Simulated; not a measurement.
# Fe2, PBE: a self-consistent calculation at fixed positions

Program: an electronic-structure code (development build), plane waves with its own PAW datasets. The cell is a known structure type with other elements put in, at an estimated volume. It was generated, and needn't be a real material.

## Input

Lengths are in Å, energies in eV and positions fractional. Keys for the starting density, mixing and convergence are left out.

```yaml
crystal:
  lattice:
    - [2.54306016, -0.04752532, -0.00915675]
    - [-1.23235622, 2.23258923, -0.02124714]
    - [0.11027111, -0.2224506, 3.94673562]
  atoms:
    - { symbol: Fe, position: [0.320120984, 0.685087892, 0.235068984], spin: 3.85, spin_axis: [0.6361, -0.56395, 0.52663] }
    - { symbol: Fe, position: [0.663070697, 0.34018722, 0.749924924], spin: 3.85, spin_axis: [-0.22716, -0.95223, 0.2041] }
kpoints:
  mp_grid: { grid: [8, 8, 5], shift: [0.5, 0.0, 0.5] }
magnetization:
  noncollinear: true
  spin_orbit: false
scf:
  occupations: { method: fermi_dirac, width: 0.0744 }
hamiltonian:
  pseudopotentials: { kind: paw }
  xc: pbe
basis:
  ecutwfc: 420
```

## Result

The moments were held by a constraint that the input above leaves out: spin_locking {"lock_directions": true}.

- Free energy: -8960.6431 eV per cell, -4480.3216 eV per atom (its zero depends on the PAW datasets)
- Energy extrapolated to zero smearing: -8960.6128 eV per cell
- Valence electrons: 32
- k-points at the start of the run: 160
- Spin: spinor wavefunctions, with every site's spin moment under 0.01 μB

Electrons near each atom are the smooth valence density's integral over a sphere (radii in Å: Fe 1.40). The spheres may overlap, only waves up to 11 Å⁻¹ are summed, and the values aren't ionic charges.

| Atom | Electrons |
|---|---|
| Fe 1 | 16.15 |
| Fe 2 | 16.15 |

Long-wave Fourier components of the smooth valence density, as its integral over the cell times exp(-iG·r), in electrons:

| h k l | d, Å | Re | Im |
|---|---|---|---|
| 0 0 1 | 3.944 | 1.22 | 0.06 |
| 0 1 0 | 2.204 | -8.52 | 0.68 |
| 1 0 0 | 2.203 | -8.63 | -0.46 |
| 1 -1 0 | 2.202 | -10.1 | -1.34 |
| 0 1 -1 | 1.982 | -14.8 | 1.89 |
| 0 0 2 | 1.972 | -16.3 | -1.54 |
| 1 -1 1 | 1.970 | 13.0 | 2.35 |
| 1 0 -1 | 1.933 | 13.8 | 0.08 |
| 1 0 1 | 1.914 | -14.3 | -1.43 |
| 1 -1 -1 | 1.879 | -13.3 | -1.14 |
| 0 1 1 | 1.871 | 13.4 | -0.43 |
| 0 1 -2 | 1.522 | 4.56 | -0.80 |
| 1 -1 2 | 1.511 | 7.35 | 1.69 |
| 1 0 -2 | 1.478 | 6.40 | -0.27 |
